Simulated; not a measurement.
# Al2LaRe2, r2SCAN with spin-orbit coupling: a self-consistent calculation at fixed positions

Program: an electronic-structure code (development build), plane waves with its own PAW datasets. The cell is a known structure type with other elements put in, at an estimated volume. It was generated, and needn't be a real material.

## Input

Lengths are in Å, energies in eV and positions fractional. Keys for the starting density, mixing and convergence are left out.

```yaml
crystal:
  lattice:
    - [0.0, 4.255215, 0.0]
    - [4.255215, 0.0, 0.0]
    - [2.127608, 2.127608, -5.460298]
  atoms:
    - { symbol: Al, position: [0.75, 0.25, 0.5] }
    - { symbol: Al, position: [0.25, 0.75, 0.5] }
    - { symbol: La, position: [0.0, 0.0, 0.0] }
    - { symbol: Re, position: [0.378, 0.378, 0.244] }
    - { symbol: Re, position: [0.622, 0.622, 0.756] }
kpoints:
  mp_grid: { grid: [5, 5, 4], shift: [0.5, 0.5, 0.0] }
magnetization:
  noncollinear: true
  spin_orbit: true
scf:
  occupations: { method: fermi_dirac }
hamiltonian:
  pseudopotentials: { kind: paw_fr }
  xc: r2scan
basis:
  ecutwfc: 500
```

## Result

- Free energy: -29043.3802 eV per cell, -5808.6760 eV per atom (its zero depends on the PAW datasets)
- Energy extrapolated to zero smearing: -29043.3130 eV per cell
- Valence electrons: 47
- k-points at the start of the run: 33
- Spin: spinor wavefunctions, with every site's spin moment under 0.01 μB

Electrons near each atom are the smooth valence density's integral over a sphere (radii in Å: Al 1.40, La 1.40, Re 1.40). The spheres may overlap, only waves up to 11 Å⁻¹ are summed, and the values aren't ionic charges.

| Atom | Electrons |
|---|---|
| Al 1 | 2.52 |
| Al 2 | 2.52 |
| La 3 | 8.20 |
| Re 4 | 13.78 |
| Re 5 | 13.78 |

Long-wave Fourier components of the smooth valence density, as its integral over the cell times exp(-iG·r), in electrons:

| h k l | d, Å | Re | Im |
|---|---|---|---|
| 0 0 1 | 5.460 | 4.98 | 0.00 |
| 0 1 0 | 3.965 | -9.32 | 0.00 |
| 0 1 1 | 3.965 | -9.32 | 0.00 |
| 1 0 0 | 3.965 | -9.32 | 0.00 |
| 1 0 1 | 3.965 | -9.32 | 0.00 |
| 1 -1 0 | 3.009 | 19.4 | 0.00 |
| 1 1 1 | 3.009 | 19.4 | 0.00 |
| 0 1 2 | 2.766 | 13.5 | 0.00 |
| 0 1 -1 | 2.766 | 13.5 | 0.00 |
| 1 0 2 | 2.766 | 13.5 | 0.00 |
| 1 0 -1 | 2.766 | 13.5 | 0.00 |
| 0 0 2 | 2.730 | -10.9 | 0.00 |
| 1 -1 1 | 2.635 | 4.15 | 0.00 |
| 1 -1 -1 | 2.635 | 4.15 | 0.00 |

This state isn't known to be the ground state.
